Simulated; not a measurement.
# Cd4O4, a composed functional: a self-consistent calculation at fixed positions

Program: an electronic-structure code (development build), plane waves with its own PAW datasets. The cell is a known structure type with other elements put in, at an estimated volume. It was generated, and needn't be a real material.

## Input

Lengths are in Å, energies in eV and positions fractional. Keys for the starting density, mixing and convergence are left out.

```yaml
crystal:
  lattice:
    - [6.503154, 0.0, 0.0]
    - [0.0, 5.429178, 0.0]
    - [0.0, 0.0, 3.463451]
  atoms:
    - { symbol: Cd, position: [0.1136, 0.25, 0.2456] }
    - { symbol: Cd, position: [0.3864, 0.75, 0.7456] }
    - { symbol: Cd, position: [0.6136, 0.25, 0.2544] }
    - { symbol: Cd, position: [0.8864, 0.75, 0.7544] }
    - { symbol: O, position: [0.3592, 0.25, 0.5955] }
    - { symbol: O, position: [0.1408, 0.75, 0.0955] }
    - { symbol: O, position: [0.8592, 0.25, 0.9045] }
    - { symbol: O, position: [0.6408, 0.75, 0.4045] }
kpoints:
  mp_grid: { grid: [3, 4, 5], shift: [0.0, 0.5, 0.0] }
magnetization:
  spin_polarized: false
scf:
  occupations: { method: fermi_dirac, width: 0.0204 }
  lower_state_search: "off"
hamiltonian:
  pseudopotentials: { kind: paw }
  xc: { exchange: slater, correlation: pbe }
basis:
  ecutwfc: 420
```

## Result

- Free energy: -34439.3171 eV per cell, -4304.9146 eV per atom (its zero depends on the PAW datasets)
- Energy extrapolated to zero smearing: -34439.3171 eV per cell
- Valence electrons: 104
- k-points at the start of the run: 12
- Spin: not polarised

Electrons near each atom are the smooth valence density's integral over a sphere (radii in Å: Cd 1.40, O 0.95). The spheres may overlap, only waves up to 11 Å⁻¹ are summed, and the values aren't ionic charges.

| Atom | Electrons |
|---|---|
| Cd 1 | 18.89 |
| Cd 2 | 18.89 |
| Cd 3 | 18.89 |
| Cd 4 | 18.89 |
| O 5 | 5.53 |
| O 6 | 5.53 |
| O 7 | 5.53 |
| O 8 | 5.53 |

Long-wave Fourier components of the smooth valence density, as its integral over the cell times exp(-iG·r), in electrons:

| h k l | d, Å | Re | Im |
|---|---|---|---|
| 2 0 0 | 3.252 | 4.34 | 0.00 |
| 1 0 1 | 3.057 | 10.5 | 0.00 |
| 1 0 -1 | 3.057 | 10.5 | 0.00 |
| 0 1 1 | 2.920 | -42.8 | 0.00 |
| 0 1 -1 | 2.920 | 42.8 | 0.00 |
| 2 1 0 | 2.789 | -33.9 | 0.00 |
| 2 -1 0 | 2.789 | 33.9 | 0.00 |
| 0 2 0 | 2.715 | -66.2 | 0.00 |
| 1 1 1 | 2.664 | 9.42 | 0.00 |
| 1 1 -1 | 2.664 | 9.42 | 0.00 |
| 1 -1 1 | 2.664 | -9.42 | 0.00 |
| 1 -1 -1 | 2.664 | -9.42 | 0.00 |
| 2 0 1 | 2.371 | -52.2 | 0.00 |
| 2 0 -1 | 2.371 | 52.2 | 0.00 |

This state isn't known to be the ground state.
